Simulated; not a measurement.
# Ge2Zr2S2, r2SCAN: a self-consistent calculation at fixed positions

Program: an electronic-structure code (development build), plane waves with its own PAW datasets. The cell is a known structure type with other elements put in, at an estimated volume. It was generated, and needn't be a real material.

## Input

Lengths are in Å, energies in eV and positions fractional. Keys for the starting density, mixing and convergence are left out.

```yaml
crystal:
  lattice:
    - [3.58008, 0.0, 0.0]
    - [0.0, 3.58008, 0.0]
    - [0.0, 0.0, 7.874192]
  atoms:
    - { symbol: Ge, position: [0.0, 0.0, 0.0] }
    - { symbol: Ge, position: [0.5, 0.5, 0.0] }
    - { symbol: Zr, position: [0.0, 0.5, 0.275] }
    - { symbol: Zr, position: [0.5, 0.0, 0.725] }
    - { symbol: S, position: [0.0, 0.5, 0.617] }
    - { symbol: S, position: [0.5, 0.0, 0.383] }
kpoints:
  mp_grid: { grid: [5, 5, 3], shift: [0.0, 0.0, 0.0] }
magnetization:
  spin_polarized: false
scf:
  occupations: { method: fermi_dirac }
  lower_state_search: "off"
hamiltonian:
  pseudopotentials: { kind: paw }
  xc: r2scan
basis:
  ecutwfc: 500
```

## Result

- Free energy: -18815.1465 eV per cell, -3135.8578 eV per atom (its zero depends on the PAW datasets)
- Energy extrapolated to zero smearing: -18815.1131 eV per cell
- Valence electrons: 64
- k-points at the start of the run: 12
- Spin: not polarised

Electrons near each atom are the smooth valence density's integral over a sphere (radii in Å: Ge 1.40, Zr 1.40, S 1.32). The spheres may overlap, only waves up to 11 Å⁻¹ are summed, and the values aren't ionic charges.

| Atom | Electrons |
|---|---|
| Ge 1 | 13.41 |
| Ge 2 | 13.41 |
| Zr 3 | 10.04 |
| Zr 4 | 10.04 |
| S 5 | 5.53 |
| S 6 | 5.53 |

Long-wave Fourier components of the smooth valence density, as its integral over the cell times exp(-iG·r), in electrons:

| h k l | d, Å | Re | Im |
|---|---|---|---|
| 0 0 1 | 7.874 | 15.0 | 0.00 |
| 0 0 2 | 3.937 | 8.30 | 0.00 |
| 0 1 1 | 3.259 | 0.00 | 8.71 |
| 0 1 -1 | 3.259 | 0.00 | -8.71 |
| 1 0 1 | 3.259 | 0.00 | -8.71 |
| 1 0 -1 | 3.259 | 0.00 | 8.71 |
| 0 1 2 | 2.649 | 0.00 | 1.12 |
| 0 1 -2 | 2.649 | 0.00 | -1.12 |
| 1 0 2 | 2.649 | 0.00 | -1.12 |
| 1 0 -2 | 2.649 | 0.00 | 1.12 |
| 0 0 3 | 2.625 | 24.5 | 0.00 |
| 1 1 0 | 2.531 | 4.31 | 0.00 |
| 1 -1 0 | 2.531 | 4.31 | 0.00 |
| 1 1 1 | 2.410 | 20.7 | 0.00 |

This state isn't known to be the ground state.
